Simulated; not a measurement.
# AuBC4N4, PBE: a self-consistent calculation at fixed positions

Program: an electronic-structure code (development build), plane waves with its own PAW datasets. The cell is a slab in vacuum. It was generated, and needn't be a real material.

## Input

Lengths are in Å, energies in eV and positions fractional. Keys for the starting density, mixing and convergence are left out.

```yaml
crystal:
  lattice:
    - [5.710867, 0.0, 0.0]
    - [-0.004345, -5.633614, 0.0]
    - [0.0, 0.0, 21.94354466]
  atoms:
    - { symbol: Au, position: [0.485565, 0.513275, 0.52490165] }
    - { symbol: B, position: [0.986511, 0.998626, 0.3904382] }
    - { symbol: C, position: [0.832173, 0.166388, 0.43157167] }
    - { symbol: C, position: [0.158933, 0.851276, 0.43690361] }
    - { symbol: C, position: [0.168728, 0.179768, 0.60592645] }
    - { symbol: C, position: [0.827859, 0.835889, 0.6095618] }
    - { symbol: "N", position: [0.702192, 0.281031, 0.46571956] }
    - { symbol: "N", position: [0.293728, 0.710129, 0.47004624] }
    - { symbol: "N", position: [0.297325, 0.297442, 0.57536101] }
    - { symbol: "N", position: [0.73099, 0.703889, 0.57411298] }
kpoints:
  mp_grid: { grid: [3, 3, 1], shift: [0.5, 0.5, 0.0] }
magnetization:
  spin_polarized: false
scf:
  occupations: { method: fermi_dirac }
hamiltonian:
  pseudopotentials: { kind: paw }
  xc: pbe
basis:
  ecutwfc: 420
efield:
  axis: 3
  dipole_correction: true
```

## Result

- Free energy: -15831.0264 eV per cell, -1583.1026 eV per atom (its zero depends on the PAW datasets)
- Energy extrapolated to zero smearing: -15830.8943 eV per cell
- Valence electrons: 58
- k-points at the start of the run: 5
- Spin: not polarised

Electrons near each atom are the smooth valence density's integral over a sphere (radii in Å: Au 1.40, B 1.15, C 1.06, N 1.02). The spheres may overlap, only waves up to 11 Å⁻¹ are summed, and the values aren't ionic charges.

| Atom | Electrons |
|---|---|
| Au 1 | 18.09 |
| B 2 | 2.82 |
| C 3 | 4.44 |
| C 4 | 4.10 |
| C 5 | 4.24 |
| C 6 | 4.18 |
| N 7 | 5.08 |
| N 8 | 5.01 |
| N 9 | 5.33 |
| N 10 | 5.24 |

Long-wave Fourier components of the smooth valence density, as its integral over the cell times exp(-iG·r), in electrons:

| h k l | d, Å | Re | Im |
|---|---|---|---|
| 0 0 1 | 21.944 | -52.8 | 5.43 |
| 0 0 2 | 10.972 | 39.2 | -8.87 |
| 0 0 3 | 7.314 | -22.4 | 9.25 |
| 1 0 0 | 5.711 | -11.5 | -1.01 |
| 0 1 0 | 5.634 | -11.5 | 0.98 |
| 1 0 1 | 5.527 | 13.0 | -2.44 |
| 1 0 -1 | 5.527 | 12.1 | 4.74 |
| 0 0 4 | 5.486 | 7.80 | -6.89 |
| 0 1 1 | 5.457 | 12.1 | -5.17 |
| 0 1 -1 | 5.457 | 12.9 | 3.11 |
| 1 0 2 | 5.066 | -15.7 | 5.26 |
| 1 0 -2 | 5.066 | -14.0 | -8.20 |
| 0 1 2 | 5.012 | -13.9 | 8.87 |
| 0 1 -2 | 5.012 | -15.3 | -6.54 |

This state isn't known to be the ground state.
